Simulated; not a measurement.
# Ni2Si2Yb, PBE +U: a self-consistent calculation at fixed positions

Program: an electronic-structure code (development build), plane waves with its own PAW datasets. The cell is strained, with displaced atoms. It was generated, and needn't be a real material.

## Input

Lengths are in Å, energies in eV and positions fractional. Keys for the starting density, mixing and convergence are left out.

```yaml
crystal:
  lattice:
    - [0.021692, 3.952412, 0.001079]
    - [3.946152, 0.021692, 0.00925]
    - [1.972641, 1.985737, -4.906635]
  atoms:
    - { symbol: Ni, position: [0.74809, 0.269586, 0.483222], spin: 2.0 }
    - { symbol: Ni, position: [0.254106, 0.747291, 0.487243], spin: 2.0 }
    - { symbol: Si, position: [0.369105, 0.359937, 0.254493] }
    - { symbol: Si, position: [0.642764, 0.593658, 0.766483] }
    - { symbol: Yb, position: [0.990554, 0.03801, 0.976211], spin: 1.0 }
kpoints:
  mp_grid: { grid: [5, 5, 4], shift: [0.0, 0.0, 0.0] }
magnetization:
  spin_polarized: true
scf:
  occupations: { method: tetrahedron }
hamiltonian:
  pseudopotentials: { kind: paw }
  xc: pbe
  hubbard:
    projectors: all-electron-ortho-atomic
    sites:
      - { species: Ni, l: d, u_eff: 6.98 }
      - { species: Yb, l: f, u_eff: 6.01 }
basis:
  ecutwfc: 420
```

## Result

- Free energy: -26742.3661 eV per cell, -5348.4732 eV per atom (its zero depends on the PAW datasets)
- Valence electrons: 68
- k-points at the start of the run: 51
- Spin: collinear
- Total spin moment of the cell: about 1.0 μB

Electrons near each atom are the smooth valence density's integral over a sphere (radii in Å: Ni 1.38, Si 1.40, Yb 1.40). The spheres may overlap, only waves up to 11 Å⁻¹ are summed, and the values aren't ionic charges. The spin moments are the program's own, from other spheres that don't overlap.

| Atom | Electrons | Spin moment, μB |
|---|---|---|
| Ni 1 | 17.84 | 0.89 |
| Ni 2 | 18.03 | 0.10 |
| Si 3 | 3.76 | -0.01 |
| Si 4 | 3.61 | 0.00 |
| Yb 5 | 22.22 | 0.00 |

Long-wave Fourier components of the smooth valence density, as its integral over the cell times exp(-iG·r), in electrons:

| h k l | d, Å | Re | Im |
|---|---|---|---|
| 0 0 1 | 4.912 | -11.7 | 0.04 |
| 0 1 0 | 3.667 | 13.2 | -4.51 |
| 1 0 0 | 3.667 | 15.5 | 1.07 |
| 1 0 1 | 3.666 | 16.2 | 4.31 |
| 0 1 1 | 3.656 | 17.6 | -1.91 |
| 1 1 1 | 2.808 | -8.88 | -1.27 |
| 1 -1 0 | 2.777 | -9.55 | 3.08 |
| 0 1 -1 | 2.526 | 16.3 | -5.82 |
| 1 0 -1 | 2.522 | 15.6 | -1.21 |
| 1 0 2 | 2.521 | 13.3 | 4.73 |
| 0 1 2 | 2.514 | 14.3 | 0.88 |
| 0 0 2 | 2.456 | 36.7 | 8.89 |
| 1 1 0 | 2.442 | 38.4 | -4.01 |
| 1 1 2 | 2.434 | 38.4 | 4.75 |

This state isn't known to be the ground state.
